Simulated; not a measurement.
# Al7Si8Na8, PBE: a self-consistent calculation at fixed positions

Program: an electronic-structure code (development build), plane waves with its own PAW datasets. The cell is a crystal's, with a point defect. It was generated, and needn't be a real material.

## Input

Lengths are in Å, energies in eV and positions fractional. Keys for the starting density, mixing and convergence are left out.

```yaml
crystal:
  lattice:
    - [8.33073, -0.028526, -0.016259]
    - [-0.028526, 8.322123, -0.102561]
    - [-0.014507, -0.091511, 7.331497]
  atoms:
    - { symbol: Al, position: [0.340272, 0.107444, 0.012442] }
    - { symbol: Al, position: [0.370179, 0.619479, 0.016239] }
    - { symbol: Al, position: [0.860123, 0.11177, 0.040739] }
    - { symbol: Al, position: [0.116271, 0.356261, 0.016678] }
    - { symbol: Al, position: [0.141205, 0.869936, 0.997498] }
    - { symbol: Al, position: [0.61732, 0.396588, 0.995385] }
    - { symbol: Al, position: [0.688907, 0.859859, 0.011067] }
    - { symbol: Si, position: [0.107867, 0.165078, 0.221587] }
    - { symbol: Si, position: [0.107194, 0.616197, 0.232878] }
    - { symbol: Si, position: [0.620964, 0.115446, 0.212468] }
    - { symbol: Si, position: [0.580872, 0.628615, 0.218754] }
    - { symbol: Si, position: [0.374904, 0.372857, 0.728186] }
    - { symbol: Si, position: [0.342287, 0.873445, 0.776933] }
    - { symbol: Si, position: [0.859261, 0.391659, 0.781952] }
    - { symbol: Si, position: [0.867319, 0.870577, 0.778778] }
    - { symbol: Na, position: [0.108309, 0.125718, 0.641663] }
    - { symbol: Na, position: [0.12409, 0.631656, 0.638529] }
    - { symbol: Na, position: [0.634632, 0.125413, 0.651553] }
    - { symbol: Na, position: [0.625314, 0.655083, 0.607926] }
    - { symbol: Na, position: [0.37762, 0.354629, 0.34697] }
    - { symbol: Na, position: [0.377153, 0.890776, 0.370999] }
    - { symbol: Na, position: [0.889488, 0.380446, 0.417494] }
    - { symbol: Na, position: [0.87817, 0.928608, 0.367077] }
kpoints:
  mp_grid: { grid: [2, 2, 3], shift: [0.0, 0.0, 0.5] }
magnetization:
  spin_polarized: false
scf:
  occupations: { method: fermi_dirac, width: 0.0112 }
  lower_state_search: "off"
hamiltonian:
  pseudopotentials: { kind: paw }
  xc: pbe
basis:
  ecutwfc: 420
```

## Result

- Free energy: -20736.4289 eV per cell, -901.5839 eV per atom (its zero depends on the PAW datasets)
- Energy extrapolated to zero smearing: -20736.4259 eV per cell
- Valence electrons: 125
- k-points at the start of the run: 8
- Spin: not polarised

Electrons near each atom are the smooth valence density's integral over a sphere (radii in Å: Al 1.40, Si 1.40, Na 1.40). The spheres may overlap, only waves up to 11 Å⁻¹ are summed, and the values aren't ionic charges.

| Atom | Electrons |
|---|---|
| Al 1 | 2.07 |
| Al 2 | 2.12 |
| Al 3 | 2.21 |
| Al 4 | 2.17 |
| Al 5 | 2.12 |
| Al 6 | 1.98 |
| Al 7 | 2.16 |
| Si 8 | 3.50 |
| Si 9 | 3.04 |
| Si 10 | 3.30 |
| Si 11 | 3.32 |
| Si 12 | 2.99 |
| Si 13 | 3.26 |
| Si 14 | 3.06 |
| Si 15 | 3.24 |
| Na 16 | 8.30 |
| Na 17 | 8.31 |
| Na 18 | 8.29 |
| Na 19 | 8.28 |
| Na 20 | 8.35 |
| Na 21 | 8.29 |
| Na 22 | 8.33 |
| Na 23 | 8.33 |

Long-wave Fourier components of the smooth valence density, as its integral over the cell times exp(-iG·r), in electrons:

| h k l | d, Å | Re | Im |
|---|---|---|---|
| 1 0 0 | 8.331 | 0.76 | -1.34 |
| 0 1 0 | 8.320 | 5.06 | -3.51 |
| 0 0 1 | 7.330 | -25.7 | 0.47 |
| 1 -1 0 | 5.907 | 0.49 | 6.11 |
| 1 1 0 | 5.867 | 2.14 | -0.35 |
| 0 1 -1 | 5.569 | 3.10 | 0.92 |
| 1 0 -1 | 5.514 | -0.03 | -5.37 |
| 1 0 1 | 5.492 | -4.51 | 0.44 |
| 0 1 1 | 5.433 | -1.28 | -0.81 |
| 1 -1 1 | 4.633 | 3.94 | -4.66 |
| 1 1 -1 | 4.626 | 1.00 | 2.24 |
| 1 -1 -1 | 4.567 | -0.48 | 2.27 |
| 1 1 1 | 4.535 | 2.62 | 3.52 |
| 2 0 0 | 4.165 | 1.63 | -0.75 |

This state isn't known to be the ground state.
